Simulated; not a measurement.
# In3Dy3Pt3, PBE +U: a self-consistent calculation at fixed positions

Program: an electronic-structure code (development build), plane waves with its own PAW datasets. The cell matches entry 1524354 of the Crystallography Open Database, at 1.014 times its volume per atom.

## Input

Lengths are in Å, energies in eV and positions fractional. Keys for the starting density, mixing and convergence are left out.

```yaml
crystal:
  lattice:
    - [7.61564655, 0.0, 0.0]
    - [-3.80782328, 6.59534081, 0.0]
    - [0.0, 0.0, 3.86810544]
  atoms:
    - { symbol: In, position: [0.245, 0.0, 0.0], spin: 0.0 }
    - { symbol: In, position: [0.755, 0.755, 0.0], spin: 0.0 }
    - { symbol: In, position: [0.0, 0.245, 0.0], spin: 0.0 }
    - { symbol: Dy, position: [0.585, 0.0, 0.5], spin: 5.0 }
    - { symbol: Dy, position: [0.415, 0.415, 0.5], spin: 5.0 }
    - { symbol: Dy, position: [0.0, 0.585, 0.5], spin: 5.0 }
    - { symbol: Pt, position: [0.3333, 0.6667, 0.0], spin: 0.0 }
    - { symbol: Pt, position: [0.6667, 0.3333, 0.0], spin: 0.0 }
    - { symbol: Pt, position: [0.0, 0.0, 0.5], spin: 0.0 }
kpoints:
  mp_grid: { grid: [3, 3, 5], shift: [0.0, 0.0, 0.5] }
magnetization:
  spin_polarized: true
scf:
  occupations: { method: fermi_dirac }
hamiltonian:
  pseudopotentials: { kind: paw }
  xc: pbe
  hubbard:
    projectors: all-electron-ortho-atomic
    sites: [{ species: Dy, l: f, u_eff: 2.49 }]
basis:
  ecutwfc: 420
```

## Result

- Free energy: -86186.0378 eV per cell, -9576.2264 eV per atom (its zero depends on the PAW datasets)
- Energy extrapolated to zero smearing: -86185.9095 eV per cell
- Valence electrons: 153
- k-points at the start of the run: 23 (the crystal's symmetry wasn't imposed)
- Spin: collinear
- Total spin moment of the cell: about 14.7 μB

Electrons near each atom are the smooth valence density's integral over a sphere (radii in Å: In 1.40, Dy 1.40, Pt 1.40). The spheres may overlap, only waves up to 11 Å⁻¹ are summed, and the values aren't ionic charges. The spin moments are the program's own, from other spheres that don't overlap.

| Atom | Electrons | Spin moment, μB |
|---|---|---|
| In 1 | 11.64 | 0.00 |
| In 2 | 11.64 | 0.00 |
| In 3 | 11.64 | 0.00 |
| Dy 4 | 17.78 | 4.83 |
| Dy 5 | 17.78 | 4.83 |
| Dy 6 | 17.78 | 4.83 |
| Pt 7 | 17.02 | -0.01 |
| Pt 8 | 17.02 | -0.01 |
| Pt 9 | 17.19 | 0.00 |

Long-wave Fourier components of the smooth valence density, as its integral over the cell times exp(-iG·r), in electrons:

| h k l | d, Å | Re | Im |
|---|---|---|---|
| 1 -1 0 | 6.595 | -0.72 | 0.00 |
| 1 0 0 | 6.595 | -0.70 | 0.00 |
| 0 1 0 | 6.595 | -0.70 | 0.00 |
| 0 0 1 | 3.868 | -3.24 | 0.00 |
| 2 -1 0 | 3.808 | 12.7 | -10.0 |
| 1 -2 0 | 3.808 | 12.7 | 10.0 |
| 1 1 0 | 3.808 | 12.7 | 10.0 |
| 1 -1 1 | 3.337 | -5.46 | 0.00 |
| 1 -1 -1 | 3.337 | -5.46 | 0.00 |
| 1 0 1 | 3.337 | -5.45 | 0.00 |
| 1 0 -1 | 3.337 | -5.45 | 0.00 |
| 0 1 1 | 3.337 | -5.45 | 0.00 |
| 0 1 -1 | 3.337 | -5.45 | 0.00 |
| 2 -2 0 | 3.298 | 18.1 | 0.00 |

This state isn't known to be the ground state. An open f shell has many self-consistent states, and a run often ends in a higher one.
